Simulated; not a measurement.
# COH3, a composed functional: a self-consistent calculation at fixed positions

Program: an electronic-structure code (development build), plane waves with its own PAW datasets. The system is an isolated atom, molecule or cluster in a periodic box.

## Input

Lengths are in Å, energies in eV and positions fractional. Keys for the starting density, mixing and convergence are left out.

```yaml
crystal:
  lattice:
    - [9.760636, 0.0, 0.0]
    - [0.0, 9.427185, 0.0]
    - [0.0, 0.0, 9.690911]
  atoms:
    - { symbol: C, position: [0.495776686, 0.58334135, 0.501412036], spin: 1.0 }
    - { symbol: O, position: [0.602169222, 0.492790169, 0.435013361] }
    - { symbol: H, position: [0.397830778, 0.581135448, 0.437801226] }
    - { symbol: H, position: [0.477158602, 0.561647924, 0.593223779] }
    - { symbol: H, position: [0.552519489, 0.41665865, 0.406776221] }
kpoints:
  mp_grid: { grid: [1, 1, 1], shift: [0.0, 0.0, 0.0] }
magnetization:
  spin_polarized: true
scf:
  occupations: { method: fermi_dirac }
hamiltonian:
  pseudopotentials: { kind: paw }
  xc: { exchange: r2scan, correlation: pbe }
basis:
  ecutwfc: 500
```

## Result

- Free energy: -865.0692 eV per cell, -173.0138 eV per atom (its zero depends on the PAW datasets)
- Energy extrapolated to zero smearing: -865.0692 eV per cell
- Valence electrons: 13
- k-points at the start of the run: 1
- Spin: collinear
- Total spin moment of the cell: about 1.0 μB

Electrons near each atom are the smooth valence density's integral over a sphere (radii in Å: C 1.06, O 0.95, H 0.66). The spheres may overlap, only waves up to 11 Å⁻¹ are summed, and the values aren't ionic charges. The spin moments are the program's own, from other spheres that don't overlap.

| Atom | Electrons | Spin moment, μB |
|---|---|---|
| C 1 | 4.34 | 0.13 |
| O 2 | 5.97 | 0.02 |
| H 3 | 0.84 | -0.01 |
| H 4 | 1.12 | 0.00 |
| H 5 | 1.23 | 0.01 |

Long-wave Fourier components of the smooth valence density, as its integral over the cell times exp(-iG·r), in electrons:

| h k l | d, Å | Re | Im |
|---|---|---|---|
| 1 0 0 | 9.761 | -11.0 | 3.18 |
| 0 0 1 | 9.691 | -11.6 | -2.65 |
| 0 1 0 | 9.427 | -11.6 | 2.07 |
| 1 0 1 | 6.877 | 11.3 | -0.78 |
| 1 0 -1 | 6.877 | 8.41 | -4.79 |
| 1 1 0 | 6.781 | 10.4 | -5.08 |
| 1 -1 0 | 6.781 | 9.12 | -1.17 |
| 0 1 1 | 6.757 | 10.1 | 0.57 |
| 0 1 -1 | 6.757 | 10.7 | -4.45 |
| 1 1 1 | 5.556 | -10.4 | 2.49 |
| 1 1 -1 | 5.556 | -8.21 | 6.65 |
| 1 -1 1 | 5.556 | -9.83 | -0.81 |
| 1 -1 -1 | 5.556 | -6.49 | 2.62 |
| 2 0 0 | 4.880 | 6.23 | -4.52 |

This state isn't known to be the ground state.
